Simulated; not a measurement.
# Ag8Gd4In4, PBE: a self-consistent calculation at fixed positions

Program: an electronic-structure code (development build), plane waves with its own PAW datasets. The cell is a slab in vacuum. It was generated, and needn't be a real material.

## Input

Lengths are in Å, energies in eV and positions fractional. Keys for the starting density, mixing and convergence are left out.

```yaml
crystal:
  lattice:
    - [4.852117, 0.0, 0.0]
    - [2.3265, 4.15973, 0.0]
    - [0.0, 0.0, 28.091094]
  atoms:
    - { symbol: Ag, position: [0.367963, 0.394253, 0.053024] }
    - { symbol: Ag, position: [0.639002, 0.749092, 0.185989] }
    - { symbol: Ag, position: [0.957633, 0.063679, 0.325096] }
    - { symbol: Ag, position: [0.275608, 0.409041, 0.469403] }
    - { symbol: Ag, position: [0.992399, 0.088897, 0.118298] }
    - { symbol: Ag, position: [0.316024, 0.394509, 0.252631] }
    - { symbol: Ag, position: [0.629453, 0.722279, 0.400905] }
    - { symbol: Ag, position: [0.96818, 0.038834, 0.53553] }
    - { symbol: Gd, position: [0.039279, 0.037547, 0.022771] }
    - { symbol: Gd, position: [0.361842, 0.362641, 0.155436] }
    - { symbol: Gd, position: [0.677933, 0.732279, 0.298279] }
    - { symbol: Gd, position: [0.919789, 0.104001, 0.422604] }
    - { symbol: In, position: [0.697443, 0.714076, 0.085146] }
    - { symbol: In, position: [0.970702, 0.081819, 0.228169] }
    - { symbol: In, position: [0.267545, 0.438533, 0.36361] }
    - { symbol: In, position: [0.58487, 0.769798, 0.501574] }
kpoints:
  mp_grid: { grid: [4, 4, 1], shift: [0.5, 0.0, 0.0] }
magnetization:
  spin_polarized: false
scf:
  occupations: { method: fermi_dirac }
  lower_state_search: "off"
hamiltonian:
  pseudopotentials: { kind: paw }
  xc: pbe
basis:
  ecutwfc: 420
```

## Result

- Free energy: -120417.1149 eV per cell, -7526.0697 eV per atom (its zero depends on the PAW datasets)
- Energy extrapolated to zero smearing: -120415.3449 eV per cell
- Valence electrons: 276
- k-points at the start of the run: 8
- Spin: not polarised

Electrons near each atom are the smooth valence density's integral over a sphere (radii in Å: Ag 1.40, Gd 1.40, In 1.40). The spheres may overlap, only waves up to 11 Å⁻¹ are summed, and the values aren't ionic charges.

| Atom | Electrons |
|---|---|
| Ag 1 | 18.23 |
| Ag 2 | 18.21 |
| Ag 3 | 18.33 |
| Ag 4 | 18.10 |
| Ag 5 | 18.26 |
| Ag 6 | 18.22 |
| Ag 7 | 18.30 |
| Ag 8 | 17.95 |
| Gd 9 | 15.94 |
| Gd 10 | 16.05 |
| Gd 11 | 16.01 |
| Gd 12 | 16.03 |
| In 13 | 11.61 |
| In 14 | 11.59 |
| In 15 | 11.61 |
| In 16 | 11.46 |

Long-wave Fourier components of the smooth valence density, as its integral over the cell times exp(-iG·r), in electrons:

| h k l | d, Å | Re | Im |
|---|---|---|---|
| 0 0 1 | 28.091 | -24.0 | -154 |
| 0 0 2 | 14.046 | 24.2 | -10.3 |
| 0 0 3 | 9.364 | -20.5 | -42.4 |
| 0 0 4 | 7.023 | 13.6 | -16.4 |
| 0 0 5 | 5.618 | -12.8 | -13.1 |
| 0 0 6 | 4.682 | 6.56 | -18.1 |
| 1 0 0 | 4.235 | 12.7 | 1.43 |
| 1 0 1 | 4.188 | -1.01 | -9.61 |
| 1 0 -1 | 4.188 | -10.6 | -16.1 |
| 0 1 0 | 4.160 | 13.7 | -12.0 |
| 1 1 0 | 4.147 | 18.0 | 3.20 |
| 0 1 1 | 4.115 | -8.65 | -8.32 |
| 0 1 -1 | 4.115 | -0.91 | -14.9 |
| 1 1 1 | 4.103 | 5.05 | 7.49 |

This state isn't known to be the ground state.
